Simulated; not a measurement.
# Ce2SnIn9Co2, PBE: a self-consistent calculation at fixed positions

Program: an electronic-structure code (development build), plane waves with its own PAW datasets. The cell is a crystal's, with a point defect. It was generated, and needn't be a real material.

## Input

Lengths are in Å, energies in eV and positions fractional. Keys for the starting density, mixing and convergence are left out.

```yaml
crystal:
  lattice:
    - [9.112684, 0.004031, -0.067335]
    - [0.002016, 4.519827, 0.034272]
    - [-0.055173, 0.056164, 7.534798]
  atoms:
    - { symbol: Ce, position: [0.998831, 0.996839, 0.003624] }
    - { symbol: Ce, position: [0.510256, 0.998307, 0.995993] }
    - { symbol: Sn, position: [0.002102, 0.476974, 0.319647] }
    - { symbol: In, position: [0.492504, 0.496652, 0.31279] }
    - { symbol: In, position: [0.250169, 0.994775, 0.315045] }
    - { symbol: In, position: [0.764938, 0.01079, 0.316908] }
    - { symbol: In, position: [0.001615, 0.49929, 0.682886] }
    - { symbol: In, position: [0.498922, 0.48226, 0.691231] }
    - { symbol: In, position: [0.242645, 0.984417, 0.698035] }
    - { symbol: In, position: [0.748518, 0.016529, 0.682603] }
    - { symbol: Co, position: [0.994793, 0.984167, 0.497804] }
    - { symbol: Co, position: [0.503806, 0.002254, 0.493983] }
    - { symbol: In, position: [0.244274, 0.514117, 2.6e-05] }
    - { symbol: In, position: [0.744462, 0.513337, 0.996855] }
kpoints:
  mp_grid: { grid: [2, 4, 3], shift: [0.5, 0.5, 0.0] }
magnetization:
  spin_polarized: false
scf:
  occupations: { method: fermi_dirac }
  lower_state_search: "off"
hamiltonian:
  pseudopotentials: { kind: paw }
  xc: pbe
basis:
  ecutwfc: 420
```

## Result

- Free energy: -79811.5244 eV per cell, -5700.8232 eV per atom (its zero depends on the PAW datasets)
- Energy extrapolated to zero smearing: -79811.2767 eV per cell
- Valence electrons: 189
- k-points at the start of the run: 12
- Spin: not polarised

Electrons near each atom are the smooth valence density's integral over a sphere (radii in Å: Ce 1.40, Sn 1.40, In 1.40, Co 1.39). The spheres may overlap, only waves up to 11 Å⁻¹ are summed, and the values aren't ionic charges.

| Atom | Electrons |
|---|---|
| Ce 1 | 9.43 |
| Ce 2 | 9.42 |
| Sn 3 | 12.38 |
| In 4 | 11.57 |
| In 5 | 11.55 |
| In 6 | 11.62 |
| In 7 | 11.61 |
| In 8 | 11.57 |
| In 9 | 11.54 |
| In 10 | 11.60 |
| Co 11 | 16.86 |
| Co 12 | 16.68 |
| In 13 | 11.53 |
| In 14 | 11.56 |

Long-wave Fourier components of the smooth valence density, as its integral over the cell times exp(-iG·r), in electrons:

| h k l | d, Å | Re | Im |
|---|---|---|---|
| 1 0 0 | 9.112 | 2.51 | 0.72 |
| 0 0 1 | 7.534 | -25.5 | -0.86 |
| 1 0 -1 | 5.848 | -1.44 | 0.42 |
| 1 0 1 | 5.765 | -2.18 | -2.37 |
| 2 0 0 | 4.556 | 26.0 | -0.68 |
| 0 1 0 | 4.519 | 24.4 | -0.08 |
| 1 1 0 | 4.051 | 3.26 | 3.43 |
| 1 -1 0 | 4.047 | -2.29 | 0.56 |
| 2 0 -1 | 3.924 | -37.6 | -1.19 |
| 0 1 1 | 3.901 | -33.6 | 1.62 |
| 2 0 1 | 3.873 | -31.2 | -4.56 |
| 0 1 -1 | 3.850 | -32.1 | 2.10 |
| 0 0 2 | 3.767 | 8.30 | 3.93 |
| 1 -1 -1 | 3.595 | -1.18 | 0.58 |

This state isn't known to be the ground state.
